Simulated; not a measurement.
# Rh4O8Mg2, r2SCAN: a self-consistent calculation at fixed positions

Program: an electronic-structure code (development build), plane waves with its own PAW datasets. The cell is strained, with displaced atoms. It was generated, and needn't be a real material.

## Input

Lengths are in Å, energies in eV and positions fractional. Keys for the starting density, mixing and convergence are left out.

```yaml
crystal:
  lattice:
    - [0.027559, 4.167828, 4.138362]
    - [4.219806, -0.058484, 4.224405]
    - [4.255325, 4.28939, -0.094003]
  atoms:
    - { symbol: Rh, position: [0.615659, 0.606386, 0.636256] }
    - { symbol: Rh, position: [0.134514, 0.604632, 0.654091] }
    - { symbol: Rh, position: [0.643407, 0.626588, 0.129549] }
    - { symbol: Rh, position: [0.64248, 0.122494, 0.621025] }
    - { symbol: O, position: [0.40566, 0.390117, 0.376217] }
    - { symbol: O, position: [0.375603, 0.882546, 0.852791] }
    - { symbol: O, position: [0.402728, 0.355896, 0.8732] }
    - { symbol: O, position: [0.85491, 0.398211, 0.882727] }
    - { symbol: O, position: [0.875334, 0.383014, 0.36582] }
    - { symbol: O, position: [0.886629, 0.853594, 0.862681] }
    - { symbol: O, position: [0.381445, 0.859765, 0.377374] }
    - { symbol: O, position: [0.884057, 0.849446, 0.399736] }
    - { symbol: Mg, position: [0.025085, 0.02836, 0.951095] }
    - { symbol: Mg, position: [0.242321, 0.271721, 0.262482] }
kpoints:
  mp_grid: { grid: [4, 4, 4], shift: [0.5, 0.5, 0.0] }
magnetization:
  spin_polarized: false
scf:
  occupations: { method: fermi_dirac }
  lower_state_search: "off"
hamiltonian:
  pseudopotentials: { kind: paw }
  xc: r2scan
basis:
  ecutwfc: 500
```

## Result

- Free energy: -34060.1728 eV per cell, -2432.8695 eV per atom (its zero depends on the PAW datasets)
- Energy extrapolated to zero smearing: -34060.1713 eV per cell
- Valence electrons: 136
- k-points at the start of the run: 32
- Spin: not polarised

Electrons near each atom are the smooth valence density's integral over a sphere (radii in Å: Rh 1.40, O 0.95, Mg 1.40). The spheres may overlap, only waves up to 11 Å⁻¹ are summed, and the values aren't ionic charges.

| Atom | Electrons |
|---|---|
| Rh 1 | 16.56 |
| Rh 2 | 16.62 |
| Rh 3 | 16.68 |
| Rh 4 | 16.49 |
| O 5 | 5.77 |
| O 6 | 5.76 |
| O 7 | 5.77 |
| O 8 | 5.78 |
| O 9 | 5.80 |
| O 10 | 5.80 |
| O 11 | 5.71 |
| O 12 | 5.63 |
| Mg 13 | 10.51 |
| Mg 14 | 10.22 |

Long-wave Fourier components of the smooth valence density, as the integral over the cell of the density times exp(-iG·r), in electrons:

| h k l | d, Å | Re | Im |
|---|---|---|---|
| 0 0 1 | 4.988 | -11.4 | 16.9 |
| 0 1 0 | 4.933 | -16.6 | 9.63 |
| 1 1 1 | 4.843 | -15.9 | -8.78 |
| 1 0 0 | 4.801 | -11.2 | 12.4 |
| 1 0 1 | 4.255 | 3.66 | 1.03 |
| 1 1 0 | 4.226 | 1.13 | -1.96 |
| 0 1 1 | 4.223 | -0.97 | 2.72 |
| 0 1 -1 | 3.064 | 13.0 | -1.98 |
| 1 1 2 | 3.020 | 13.8 | 0.56 |
| 1 0 -1 | 2.989 | 13.3 | -2.26 |
| 1 2 1 | 2.985 | 14.4 | -5.25 |
| 1 -1 0 | 2.975 | 13.9 | -1.66 |
| 2 1 1 | 2.937 | 14.0 | -6.47 |
| 1 0 2 | 2.604 | 19.8 | 24.0 |

This state isn't known to be the ground state.
